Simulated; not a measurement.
# F5KRb2O, PBE: a self-consistent calculation at fixed positions

Program: an electronic-structure code (development build), plane waves with its own PAW datasets. The cell is a crystal's, with a point defect. It was generated, and needn't be a real material.

## Input

Lengths are in Å, energies in eV and positions fractional. Keys for the starting density, mixing and convergence are left out.

```yaml
crystal:
  lattice:
    - [-0.019685, 4.513514, 4.497391]
    - [4.522765, 0.008313, 4.469394]
    - [4.559377, 4.522128, -0.028299]
  atoms:
    - { symbol: F, position: [0.779397, 0.24562, 0.22905] }
    - { symbol: F, position: [0.247093, 0.773165, 0.234426] }
    - { symbol: F, position: [0.24506, 0.773509, 0.749009] }
    - { symbol: F, position: [0.770589, 0.228383, 0.755294] }
    - { symbol: F, position: [0.760169, 0.764746, 0.235023] }
    - { symbol: K, position: [0.50678, 0.512573, 0.49278] }
    - { symbol: Rb, position: [0.237394, 0.264096, 0.254075] }
    - { symbol: Rb, position: [0.752144, 0.744378, 0.753425] }
    - { symbol: O, position: [0.986977, 0.007557, 0.001491] }
kpoints:
  mp_grid: { grid: [4, 4, 4], shift: [0.0, 0.5, 0.5] }
magnetization:
  spin_polarized: false
scf:
  occupations: { method: fermi_dirac }
  lower_state_search: "off"
hamiltonian:
  pseudopotentials: { kind: paw }
  xc: pbe
basis:
  ecutwfc: 420
```

## Result

- Free energy: -12678.2235 eV per cell, -1408.6915 eV per atom (its zero depends on the PAW datasets)
- Energy extrapolated to zero smearing: -12678.0659 eV per cell
- Valence electrons: 68
- k-points at the start of the run: 32
- Spin: not polarised

Electrons near each atom are the smooth valence density's integral over a sphere (radii in Å: F 0.96, K 1.40, Rb 1.40, O 0.95). The spheres may overlap, only waves up to 11 Å⁻¹ are summed, and the values aren't ionic charges.

| Atom | Electrons |
|---|---|
| F 1 | 6.54 |
| F 2 | 6.56 |
| F 3 | 6.56 |
| F 4 | 6.54 |
| F 5 | 6.56 |
| K 6 | 8.02 |
| Rb 7 | 7.43 |
| Rb 8 | 7.43 |
| O 9 | 4.98 |

Long-wave Fourier components of the smooth valence density, as its integral over the cell times exp(-iG·r), in electrons:

| h k l | d, Å | Re | Im |
|---|---|---|---|
| 0 0 1 | 5.248 | 0.46 | -6.94 |
| 1 0 0 | 5.235 | 1.58 | 7.18 |
| 1 1 1 | 5.205 | -0.62 | 7.26 |
| 0 1 0 | 5.192 | 1.00 | 6.93 |
| 0 1 1 | 4.551 | 5.98 | 0.35 |
| 1 0 1 | 4.514 | 5.98 | 0.65 |
| 1 1 0 | 4.497 | 18.7 | -2.28 |
| 1 0 -1 | 3.219 | 13.3 | 1.92 |
| 1 1 2 | 3.211 | 1.79 | -0.36 |
| 1 -1 0 | 3.199 | 2.05 | 2.17 |
| 0 1 -1 | 3.186 | 13.1 | -0.87 |
| 2 1 1 | 3.186 | 12.9 | -0.05 |
| 1 2 1 | 3.179 | 12.9 | 0.59 |
| 0 1 2 | 2.751 | -2.08 | -5.68 |

This state isn't known to be the ground state.
